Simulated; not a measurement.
# Ba2F2Zn2BrSb, a composed functional: a self-consistent calculation at fixed positions

Program: an electronic-structure code (development build), plane waves with its own PAW datasets. The cell is a crystal's, with a point defect. It was generated, and needn't be a real material.

## Input

Lengths are in Å, energies in eV and positions fractional. Keys for the starting density, mixing and convergence are left out.

```yaml
crystal:
  lattice:
    - [4.460864, -0.002346, -7.3e-05]
    - [-0.002346, 4.463001, -0.004899]
    - [-0.000161, -0.010795, 9.835534]
  atoms:
    - { symbol: Ba, position: [0.782504, 0.754727, 0.350602] }
    - { symbol: Ba, position: [0.253332, 0.232363, 0.651774] }
    - { symbol: F, position: [0.26049, 0.753621, 0.496502] }
    - { symbol: F, position: [0.742788, 0.232992, 0.505404] }
    - { symbol: Zn, position: [0.249793, 0.76088, 0.00088] }
    - { symbol: Zn, position: [0.757343, 0.250918, 0.002826] }
    - { symbol: Br, position: [0.237424, 0.251734, 0.169024] }
    - { symbol: Sb, position: [0.749167, 0.764253, 0.839678] }
kpoints:
  mp_grid: { grid: [4, 4, 2], shift: [0.0, 0.0, 0.0] }
magnetization:
  spin_polarized: false
scf:
  occupations: { method: fermi_dirac, width: 0.0688 }
  lower_state_search: "off"
hamiltonian:
  pseudopotentials: { kind: paw }
  xc: { exchange: pbe, correlation: lda }
basis:
  ecutwfc: 420
```

## Result

- Free energy: -29741.1615 eV per cell, -3717.6452 eV per atom (its zero depends on the PAW datasets)
- Energy extrapolated to zero smearing: -29741.1329 eV per cell
- Valence electrons: 80
- k-points at the start of the run: 20
- Spin: not polarised

Electrons near each atom are the smooth valence density's integral over a sphere (radii in Å: Ba 1.40, F 0.96, Zn 1.40, Br 1.40, Sb 1.40). The spheres may overlap, only waves up to 11 Å⁻¹ are summed, and the values aren't ionic charges.

| Atom | Electrons |
|---|---|
| Ba 1 | 7.35 |
| Ba 2 | 7.38 |
| F 3 | 6.72 |
| F 4 | 6.72 |
| Zn 5 | 11.19 |
| Zn 6 | 11.19 |
| Br 7 | 6.13 |
| Sb 8 | 13.24 |

Long-wave Fourier components of the smooth valence density, as its integral over the cell times exp(-iG·r), in electrons:

| h k l | d, Å | Re | Im |
|---|---|---|---|
| 0 0 1 | 9.835 | 9.75 | 6.30 |
| 0 0 2 | 4.918 | 21.6 | 5.98 |
| 0 1 0 | 4.463 | 3.26 | 6.92 |
| 1 0 0 | 4.461 | 1.12 | 6.81 |
| 0 1 -1 | 4.067 | 4.23 | 2.42 |
| 1 0 -1 | 4.063 | 5.64 | 5.14 |
| 1 0 1 | 4.062 | -4.21 | 2.51 |
| 0 1 1 | 4.061 | -4.51 | 4.93 |
| 0 1 -2 | 3.308 | 20.9 | -2.64 |
| 1 0 -2 | 3.304 | 17.7 | -2.78 |
| 1 0 2 | 3.304 | -18.9 | -1.62 |
| 0 1 2 | 3.301 | -19.3 | -1.71 |
| 0 0 3 | 3.279 | 0.85 | 0.68 |
| 1 -1 0 | 3.157 | -8.96 | 0.35 |

This state isn't known to be the ground state.
